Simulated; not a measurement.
# TaNaAs3, PBE: a self-consistent calculation at fixed positions

Program: an electronic-structure code (development build), plane waves with its own PAW datasets. The cell is a known structure type with other elements put in, at an estimated volume. It was generated, and needn't be a real material.

## Input

Lengths are in Å, energies in eV and positions fractional. Keys for the starting density, mixing and convergence are left out.

```yaml
crystal:
  lattice:
    - [4.730919, 0.0, 0.0]
    - [0.0, 4.730919, 0.0]
    - [0.0, 0.0, 4.730919]
  atoms:
    - { symbol: Ta, position: [0.5, 0.5, 0.5] }
    - { symbol: Na, position: [0.0, 0.0, 0.0] }
    - { symbol: As, position: [0.5, 0.5, 0.0] }
    - { symbol: As, position: [0.0, 0.5, 0.5] }
    - { symbol: As, position: [0.5, 0.0, 0.5] }
kpoints:
  mp_grid: { grid: [4, 4, 4], shift: [0.0, 0.0, 0.0] }
magnetization:
  spin_polarized: false
scf:
  occupations: { method: fermi_dirac }
  lower_state_search: "off"
hamiltonian:
  pseudopotentials: { kind: paw }
  xc: pbe
basis:
  ecutwfc: 420
```

## Result

- Free energy: -25986.1695 eV per cell, -5197.2339 eV per atom (its zero depends on the PAW datasets)
- Energy extrapolated to zero smearing: -25986.1163 eV per cell
- Valence electrons: 67
- k-points at the start of the run: 10
- Spin: not polarised

Electrons near each atom are the smooth valence density's integral over a sphere (radii in Å: Ta 1.40, Na 1.40, As 1.40). The spheres may overlap, only waves up to 11 Å⁻¹ are summed, and the values aren't ionic charges.

| Atom | Electrons |
|---|---|
| Ta 1 | 12.00 |
| Na 2 | 8.20 |
| As 3 | 14.29 |
| As 4 | 14.29 |
| As 5 | 14.29 |

Long-wave Fourier components of the smooth valence density, as its integral over the cell times exp(-iG·r), in electrons:

| h k l | d, Å | Re | Im |
|---|---|---|---|
| 0 0 1 | 4.731 | -14.6 | 0.00 |
| 0 1 0 | 4.731 | -14.6 | 0.00 |
| 1 0 0 | 4.731 | -14.6 | 0.00 |
| 0 1 1 | 3.345 | 3.62 | 0.00 |
| 0 1 -1 | 3.345 | 3.62 | 0.00 |
| 1 0 1 | 3.345 | 3.62 | 0.00 |
| 1 0 -1 | 3.345 | 3.62 | 0.00 |
| 1 1 0 | 3.345 | 3.62 | 0.00 |
| 1 -1 0 | 3.345 | 3.62 | 0.00 |
| 1 1 1 | 2.731 | 28.7 | 0.00 |
| 1 1 -1 | 2.731 | 28.7 | 0.00 |
| 1 -1 1 | 2.731 | 28.7 | 0.00 |
| 1 -1 -1 | 2.731 | 28.7 | 0.00 |
| 0 0 2 | 2.365 | 35.7 | 0.00 |

This state isn't known to be the ground state.
